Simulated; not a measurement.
# CsAgP2S7, r2SCAN: a self-consistent calculation at fixed positions

Program: an electronic-structure code (development build), plane waves with its own PAW datasets. The cell is a known structure type with other elements put in, at an estimated volume. It was generated, and needn't be a real material.

## Input

Lengths are in Å, energies in eV and positions fractional. Keys for the starting density, mixing and convergence are left out.

```yaml
crystal:
  lattice:
    - [4.365223, 4.852953, 0.0]
    - [4.365223, -4.852953, 0.0]
    - [0.904401, 0.0, -6.80356]
  atoms:
    - { symbol: Cs, position: [0.89716, 0.10284, 0.0] }
    - { symbol: Ag, position: [0.48837, 0.51163, 0.5] }
    - { symbol: P, position: [0.94007, 0.66113, 0.5753] }
    - { symbol: P, position: [0.33887, 0.05993, 0.4247] }
    - { symbol: S, position: [0.67587, 0.64289, 0.7663] }
    - { symbol: S, position: [0.35711, 0.32413, 0.2337] }
    - { symbol: S, position: [0.84387, 0.52393, 0.3352] }
    - { symbol: S, position: [0.47607, 0.15613, 0.6648] }
    - { symbol: S, position: [0.17438, 0.54942, 0.7166] }
    - { symbol: S, position: [0.45058, 0.82562, 0.2834] }
    - { symbol: S, position: [0.0073, 0.9927, 0.5] }
kpoints:
  mp_grid: { grid: [3, 3, 3], shift: [0.5, 0.5, 0.0] }
magnetization:
  spin_polarized: false
scf:
  occupations: { method: fermi_dirac }
  lower_state_search: "off"
hamiltonian:
  pseudopotentials: { kind: paw }
  xc: r2scan
basis:
  ecutwfc: 500
```

## Result

- Free energy: -21153.1513 eV per cell, -1923.0138 eV per atom (its zero depends on the PAW datasets)
- Energy extrapolated to zero smearing: -21153.0747 eV per cell
- Valence electrons: 80
- k-points at the start of the run: 10
- Spin: not polarised

Electrons near each atom are the smooth valence density's integral over a sphere (radii in Å: Cs 1.40, Ag 1.40, P 1.39, S 1.32). The spheres may overlap, only waves up to 11 Å⁻¹ are summed, and the values aren't ionic charges.

| Atom | Electrons |
|---|---|
| Cs 1 | 6.68 |
| Ag 2 | 18.29 |
| P 3 | 5.40 |
| P 4 | 5.40 |
| S 5 | 5.40 |
| S 6 | 5.40 |
| S 7 | 5.40 |
| S 8 | 5.40 |
| S 9 | 5.43 |
| S 10 | 5.43 |
| S 11 | 5.44 |

Long-wave Fourier components of the smooth valence density, as its integral over the cell times exp(-iG·r), in electrons:

| h k l | d, Å | Re | Im |
|---|---|---|---|
| 0 0 1 | 6.804 | -28.8 | 0.00 |
| 0 1 0 | 6.459 | -15.1 | 1.24 |
| 1 0 0 | 6.459 | -15.1 | -1.24 |
| 0 1 1 | 4.933 | 13.1 | -8.86 |
| 1 0 1 | 4.933 | 13.1 | 8.86 |
| 1 -1 0 | 4.853 | 19.0 | -2.45 |
| 0 1 -1 | 4.470 | 18.0 | -2.40 |
| 1 0 -1 | 4.470 | 18.0 | 2.40 |
| 1 1 0 | 4.327 | 9.45 | 0.00 |
| 1 -1 1 | 3.951 | -12.7 | 9.19 |
| 1 -1 -1 | 3.951 | -12.7 | 9.19 |
| 1 1 1 | 3.891 | -14.1 | 0.00 |
| 1 1 -1 | 3.451 | -2.56 | 0.00 |
| 0 0 2 | 3.402 | 7.84 | 0.00 |

This state isn't known to be the ground state.
